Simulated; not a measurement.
# O6CoReSr2, PBE +U: a self-consistent calculation at fixed positions

Program: an electronic-structure code (development build), plane waves with its own PAW datasets. The cell matches entry 4031263 of the Crystallography Open Database, at 1.046 times its volume per atom.

## Input

Lengths are in Å, energies in eV and positions fractional. Keys for the starting density, mixing and convergence are left out.

```yaml
crystal:
  lattice:
    - [-2.82352396, 2.82352396, 4.03579535]
    - [2.82352396, -2.82352396, 4.03579535]
    - [2.82352396, 2.82352396, -4.03579535]
  atoms:
    - { symbol: O, position: [0.2282, 0.2897, 0.5179], spin: 0.6 }
    - { symbol: O, position: [0.2897, 0.7718, 0.0615], spin: 0.6 }
    - { symbol: O, position: [0.7718, 0.7103, 0.4821], spin: 0.6 }
    - { symbol: O, position: [0.7103, 0.2282, 0.9385], spin: 0.6 }
    - { symbol: Co, position: [0.0, 0.0, 0.0], spin: -2.0 }
    - { symbol: Re, position: [0.5, 0.5, 0.0], spin: -2.0 }
    - { symbol: Sr, position: [0.75, 0.25, 0.5], spin: 0.6 }
    - { symbol: Sr, position: [0.25, 0.75, 0.5], spin: 0.6 }
    - { symbol: O, position: [0.2575, 0.2575, 0.0], spin: 0.6 }
    - { symbol: O, position: [0.7425, 0.7425, 0.0], spin: 0.6 }
kpoints:
  mp_grid: { grid: [4, 4, 5], shift: [0.5, 0.5, 0.0] }
magnetization:
  spin_polarized: true
scf:
  occupations: { method: fermi_dirac, width: 0.0606 }
  lower_state_search: "off"
hamiltonian:
  pseudopotentials: { kind: paw }
  xc: pbe
  hubbard:
    projectors: all-electron-ortho-atomic
    sites:
      - { species: Co, l: d, u_eff: 1.26 }
      - { species: Re, l: d, u_eff: 1.38 }
basis:
  ecutwfc: 420
```

## Result

- Free energy: -26490.8418 eV per cell, -2649.0842 eV per atom (its zero depends on the PAW datasets)
- Valence electrons: 88
- Spin: collinear
- Total spin moment of the cell: about -2.0 μB

Electrons near each atom are the smooth valence density's integral over a sphere (radii in Å: O 0.95, Co 1.39, Re 1.40, Sr 1.40). The spheres may overlap, only waves up to 11 Å⁻¹ are summed, and the values aren't ionic charges. The spin moments are the program's own, from other spheres that don't overlap.

| Atom | Electrons | Spin moment, μB |
|---|---|---|
| O 1 | 5.71 | -0.03 |
| O 2 | 5.71 | -0.03 |
| O 3 | 5.71 | -0.03 |
| O 4 | 5.71 | -0.03 |
| Co 5 | 16.56 | -2.45 |
| Re 6 | 14.42 | 0.39 |
| Sr 7 | 8.00 | 0.01 |
| Sr 8 | 8.00 | 0.01 |
| O 9 | 5.71 | -0.03 |
| O 10 | 5.71 | -0.03 |

Long-wave Fourier components of the smooth valence density, as its integral over the cell times exp(-iG·r), in electrons:

| h k l | d, Å | Re | Im |
|---|---|---|---|
| 0 1 0 | 4.627 | 1.83 | 0.00 |
| 0 1 -1 | 4.627 | 1.82 | 0.00 |
| 1 0 0 | 4.627 | 1.82 | 0.00 |
| 1 0 -1 | 4.627 | 1.83 | 0.00 |
| 1 1 -1 | 4.036 | 22.3 | 0.00 |
| 0 0 1 | 3.993 | 21.5 | 0.00 |
| 1 -1 0 | 3.993 | 21.5 | 0.00 |
| 0 2 -1 | 2.838 | 19.0 | 0.00 |
| 1 1 0 | 2.838 | 19.0 | 0.00 |
| 1 1 -2 | 2.838 | 19.0 | 0.00 |
| 2 0 -1 | 2.838 | 19.0 | 0.00 |
| 1 -1 1 | 2.824 | 20.9 | 0.00 |
| 1 -1 -1 | 2.824 | 20.9 | 0.00 |
| 1 2 -2 | 2.429 | 5.13 | 0.00 |

This state isn't known to be the ground state.
